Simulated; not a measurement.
# S8Si4, r2SCAN: a self-consistent calculation at fixed positions

Program: an electronic-structure code (development build), plane waves with its own PAW datasets. The cell is a slab in vacuum. It was generated, and needn't be a real material.

## Input

Lengths are in Å, energies in eV and positions fractional. Keys for the starting density, mixing and convergence are left out.

```yaml
crystal:
  lattice:
    - [5.983466, 0.0, 0.0]
    - [2.488395, -4.802767, 0.0]
    - [0.0, 0.0, 25.20508646]
  atoms:
    - { symbol: S, position: [0.191662, 0.999619, 0.41676192] }
    - { symbol: S, position: [0.634776, 0.274096, 0.59230217] }
    - { symbol: S, position: [0.496206, 0.364253, 0.4814539] }
    - { symbol: S, position: [0.005434, 0.624998, 0.66276648] }
    - { symbol: S, position: [0.379139, 0.44163, 0.33723352] }
    - { symbol: S, position: [0.859041, 0.683775, 0.52749771] }
    - { symbol: S, position: [0.828666, 0.686716, 0.37268715] }
    - { symbol: S, position: [0.29928, 0.946562, 0.55320164] }
    - { symbol: Si, position: [0.116089, 0.303534, 0.35948391] }
    - { symbol: Si, position: [0.592834, 0.563758, 0.53834288] }
    - { symbol: Si, position: [0.102265, 0.796508, 0.35300053] }
    - { symbol: Si, position: [0.596005, 0.085673, 0.54506276] }
kpoints:
  mp_grid: { grid: [4, 4, 1], shift: [0.5, 0.5, 0.0] }
magnetization:
  spin_polarized: false
scf:
  occupations: { method: fermi_dirac, width: 0.031 }
  lower_state_search: "off"
hamiltonian:
  pseudopotentials: { kind: paw }
  xc: r2scan
efield:
  axis: 3
  dipole_correction: true
basis:
  ecutwfc: 500
```

## Result

- Free energy: -9799.1642 eV per cell, -816.5970 eV per atom (its zero depends on the PAW datasets)
- Energy extrapolated to zero smearing: -9799.1194 eV per cell
- Valence electrons: 64
- k-points at the start of the run: 8
- Spin: not polarised

Electrons near each atom are the smooth valence density's integral over a sphere (radii in Å: S 1.32, Si 1.40). The spheres may overlap, only waves up to 11 Å⁻¹ are summed, and the values aren't ionic charges.

| Atom | Electrons |
|---|---|
| S 1 | 5.54 |
| S 2 | 6.10 |
| S 3 | 5.67 |
| S 4 | 4.76 |
| S 5 | 5.71 |
| S 6 | 5.69 |
| S 7 | 5.65 |
| S 8 | 5.55 |
| Si 9 | 4.06 |
| Si 10 | 4.84 |
| Si 11 | 4.29 |
| Si 12 | 5.23 |

Long-wave Fourier components of the smooth valence density, as its integral over the cell times exp(-iG·r), in electrons:

| h k l | d, Å | Re | Im |
|---|---|---|---|
| 0 0 1 | 25.205 | -50.1 | -5.75 |
| 0 0 2 | 12.602 | 19.8 | 4.71 |
| 0 0 3 | 8.402 | 4.28 | 3.52 |
| 0 0 4 | 6.301 | -9.29 | -12.9 |
| 1 0 0 | 5.313 | -1.34 | -1.52 |
| 1 0 1 | 5.199 | -2.44 | -1.15 |
| 1 0 -1 | 5.199 | 9.61 | 0.76 |
| 0 0 5 | 5.041 | 1.00 | 16.9 |
| 1 0 2 | 4.896 | -0.03 | 7.25 |
| 1 0 -2 | 4.896 | -16.0 | -0.44 |
| 1 1 0 | 4.838 | -1.20 | 6.33 |
| 0 1 0 | 4.803 | -5.72 | 3.05 |
| 1 1 1 | 4.751 | -0.45 | -3.75 |
| 1 1 -1 | 4.751 | 0.83 | -2.28 |

This state isn't known to be the ground state.
